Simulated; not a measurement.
# N2Al2Sr3, r2SCAN: a self-consistent calculation at fixed positions

Program: an electronic-structure code (development build), plane waves with its own PAW datasets. The cell is a known structure type with other elements put in, then strained and with its atoms displaced. It was generated, and needn't be a real material.

## Input

Lengths are in Å, energies in eV and positions fractional. Keys for the starting density, mixing and convergence are left out.

```yaml
crystal:
  lattice:
    - [-0.155524, -0.104968, 4.912529]
    - [4.0317, -0.003324, -0.131189]
    - [2.085857, 9.190114, -2.728434]
  atoms:
    - { symbol: "N", position: [0.374248, 0.604314, 0.706584] }
    - { symbol: "N", position: [0.643207, 0.350393, 0.270041] }
    - { symbol: Al, position: [0.435854, 0.106256, 0.866204] }
    - { symbol: Al, position: [0.597929, 0.928212, 0.141846] }
    - { symbol: Sr, position: [0.978762, 0.471597, 0.968626] }
    - { symbol: Sr, position: [0.170752, 0.887691, 0.374687] }
    - { symbol: Sr, position: [0.831238, 0.170495, 0.619468] }
kpoints:
  mp_grid: { grid: [4, 5, 2], shift: [0.0, 0.0, 0.5] }
magnetization:
  spin_polarized: false
scf:
  occupations: { method: fermi_dirac }
  lower_state_search: "off"
hamiltonian:
  pseudopotentials: { kind: paw }
  xc: r2scan
basis:
  ecutwfc: 500
```

## Result

- Free energy: -12514.6631 eV per cell, -1787.8090 eV per atom (its zero depends on the PAW datasets)
- Energy extrapolated to zero smearing: -12514.6065 eV per cell
- Valence electrons: 46
- k-points at the start of the run: 20
- Spin: not polarised

Electrons near each atom are the smooth valence density's integral over a sphere (radii in Å: N 1.02, Al 1.40, Sr 1.40). The spheres may overlap, only waves up to 11 Å⁻¹ are summed, and the values aren't ionic charges.

| Atom | Electrons |
|---|---|
| N 1 | 4.45 |
| N 2 | 4.46 |
| Al 3 | 2.00 |
| Al 4 | 1.94 |
| Sr 5 | 8.06 |
| Sr 6 | 7.99 |
| Sr 7 | 7.99 |

Long-wave Fourier components of the smooth valence density, as its integral over the cell times exp(-iG·r), in electrons:

| h k l | d, Å | Re | Im |
|---|---|---|---|
| 0 0 1 | 9.133 | -2.56 | 1.32 |
| 1 0 -1 | 4.787 | 2.35 | 0.42 |
| 1 0 0 | 4.682 | 4.94 | 1.50 |
| 0 0 2 | 4.566 | -1.87 | 1.46 |
| 0 1 0 | 3.934 | -2.06 | -3.49 |
| 0 1 1 | 3.928 | -6.74 | -3.63 |
| 1 0 -2 | 3.903 | 2.22 | -2.56 |
| 1 0 1 | 3.738 | 1.28 | 1.92 |
| 0 1 -1 | 3.364 | -8.47 | 2.54 |
| 0 1 2 | 3.352 | -4.66 | 0.31 |
| 1 -1 -1 | 3.214 | 10.1 | 0.62 |
| 1 -1 -2 | 3.056 | -16.1 | 1.50 |
| 0 0 3 | 3.044 | 13.4 | 3.96 |
| 1 1 0 | 3.017 | 10.7 | -2.26 |

This state isn't known to be the ground state.
